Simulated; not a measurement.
# HSnGaK, a composed functional: a self-consistent calculation at fixed positions

Program: an electronic-structure code (development build), plane waves with its own PAW datasets. The cell is a known structure type with other elements put in, then strained and with its atoms displaced. It was generated, and needn't be a real material.

## Input

Lengths are in Å, energies in eV and positions fractional. Keys for the starting density, mixing and convergence are left out.

```yaml
crystal:
  lattice:
    - [2.275074, 3.947762, -0.008198]
    - [-2.272119, 3.946056, -0.013478]
    - [0.005982, -0.014177, 5.139461]
  atoms:
    - { symbol: H, position: [0.66034, 0.70953, 0.988048] }
    - { symbol: Sn, position: [0.40949, 0.343883, 0.43009] }
    - { symbol: Ga, position: [0.67642, 0.634664, 0.574058] }
    - { symbol: K, position: [0.980175, 0.040944, 0.045676] }
kpoints:
  mp_grid: { grid: [5, 5, 4], shift: [0.5, 0.5, 0.0] }
magnetization:
  spin_polarized: false
scf:
  occupations: { method: fermi_dirac, width: 0.1484 }
  lower_state_search: "off"
hamiltonian:
  pseudopotentials: { kind: paw }
  xc:
    exchange: { pbe: { weight: 1.0, kappa: 0.903, mu: 0.2133 } }
    correlation: lda
basis:
  ecutwfc: 420
```

## Result

- Free energy: -11466.6487 eV per cell, -2866.6622 eV per atom (its zero depends on the PAW datasets)
- Energy extrapolated to zero smearing: -11466.5742 eV per cell
- Valence electrons: 37
- k-points at the start of the run: 51
- Spin: not polarised

Electrons near each atom are the smooth valence density's integral over a sphere (radii in Å: H 0.66, Sn 1.40, Ga 1.40, K 1.40). The spheres may overlap, only waves up to 11 Å⁻¹ are summed, and the values aren't ionic charges.

| Atom | Electrons |
|---|---|
| H 1 | 0.61 |
| Sn 2 | 12.39 |
| Ga 3 | 12.01 |
| K 4 | 7.91 |

Long-wave Fourier components of the smooth valence density, as its integral over the cell times exp(-iG·r), in electrons:

| h k l | d, Å | Re | Im |
|---|---|---|---|
| 0 0 1 | 5.139 | -12.6 | -1.74 |
| 1 1 0 | 3.947 | 1.83 | -1.05 |
| 1 0 0 | 3.942 | -7.37 | 5.40 |
| 0 1 0 | 3.939 | -6.65 | -1.26 |
| 1 1 -1 | 3.139 | 0.07 | 1.90 |
| 0 1 -1 | 3.134 | 21.0 | 1.84 |
| 1 0 -1 | 3.129 | 20.3 | -1.72 |
| 1 0 1 | 3.127 | 9.15 | -2.33 |
| 1 1 1 | 3.122 | 14.7 | -4.31 |
| 0 1 1 | 3.119 | 7.85 | -2.55 |
| 0 0 2 | 2.570 | 13.9 | -3.44 |
| 2 1 0 | 2.278 | 14.9 | -4.72 |
| 1 2 0 | 2.277 | 16.0 | -2.60 |
| 1 -1 0 | 2.274 | 16.9 | -2.91 |

This state isn't known to be the ground state.
